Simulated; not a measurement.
# O4Ag4Rb4, PBEsol: a self-consistent calculation at fixed positions

Program: an electronic-structure code (development build), plane waves with its own PAW datasets. The cell is a slab in vacuum. It was generated, and needn't be a real material.

## Input

Lengths are in Å, energies in eV and positions fractional. Keys for the starting density, mixing and convergence are left out.

```yaml
crystal:
  lattice:
    - [7.779408, 0.0, 0.0]
    - [2.507585, -5.250772, 0.0]
    - [0.0, 0.0, 21.98914058]
  atoms:
    - { symbol: O, position: [0.788329, 0.159205, 0.391749] }
    - { symbol: O, position: [0.834602, 0.623278, 0.51966851] }
    - { symbol: O, position: [0.271172, 0.886488, 0.52433724] }
    - { symbol: O, position: [0.227417, 0.454822, 0.38655444] }
    - { symbol: Ag, position: [0.550618, 0.771464, 0.51949996] }
    - { symbol: Ag, position: [0.28488, 0.882497, 0.61213905] }
    - { symbol: Ag, position: [0.502061, 0.309812, 0.38818273] }
    - { symbol: Ag, position: [0.862817, 0.591083, 0.61344556] }
    - { symbol: Rb, position: [0.235491, 0.430243, 0.51115689] }
    - { symbol: Rb, position: [0.188287, 0.968047, 0.39682178] }
    - { symbol: Rb, position: [0.827126, 0.657954, 0.39551447] }
    - { symbol: Rb, position: [0.858234, 0.091558, 0.51523608] }
kpoints:
  mp_grid: { grid: [3, 4, 1], shift: [0.5, 0.0, 0.0] }
magnetization:
  spin_polarized: false
scf:
  occupations: { method: fermi_dirac, width: 0.0467 }
  lower_state_search: "off"
hamiltonian:
  pseudopotentials: { kind: paw }
  xc: pbesol
efield:
  axis: 3
  dipole_correction: true
basis:
  ecutwfc: 420
```

## Result

- Free energy: -45194.2175 eV per cell, -3766.1848 eV per atom (its zero depends on the PAW datasets)
- Energy extrapolated to zero smearing: -45194.1786 eV per cell
- Valence electrons: 136
- k-points at the start of the run: 7
- Spin: not polarised

Electrons near each atom are the smooth valence density's integral over a sphere (radii in Å: O 0.95, Ag 1.40, Rb 1.40). The spheres may overlap, only waves up to 11 Å⁻¹ are summed, and the values aren't ionic charges.

| Atom | Electrons |
|---|---|
| O 1 | 5.49 |
| O 2 | 5.57 |
| O 3 | 5.62 |
| O 4 | 5.52 |
| Ag 5 | 18.34 |
| Ag 6 | 18.12 |
| Ag 7 | 18.32 |
| Ag 8 | 17.96 |
| Rb 9 | 7.50 |
| Rb 10 | 7.47 |
| Rb 11 | 7.48 |
| Rb 12 | 7.49 |

Long-wave Fourier components of the smooth valence density, as the integral over the cell of the density times exp(-iG·r), in electrons:

| h k l | d, Å | Re | Im |
|---|---|---|---|
| 0 0 1 | 21.989 | -114 | -0.70 |
| 0 0 2 | 10.995 | 60.8 | -0.68 |
| 0 0 3 | 7.330 | -2.82 | 5.11 |
| 1 0 0 | 7.020 | -10.2 | -0.90 |
| 1 0 1 | 6.687 | 11.4 | 9.60 |
| 1 0 -1 | 6.687 | 7.93 | -9.68 |
| 1 0 2 | 5.917 | -10.8 | -11.2 |
| 1 0 -2 | 5.917 | -5.71 | 15.9 |
| 0 0 4 | 5.497 | -32.7 | -11.9 |
| 1 1 0 | 5.490 | -7.91 | -16.0 |
| 1 1 1 | 5.326 | 32.5 | 5.48 |
| 1 1 -1 | 5.326 | -17.7 | 25.1 |
| 0 1 0 | 5.251 | -5.25 | 22.5 |
| 0 1 1 | 5.107 | -21.7 | -17.9 |

This state isn't known to be the ground state.
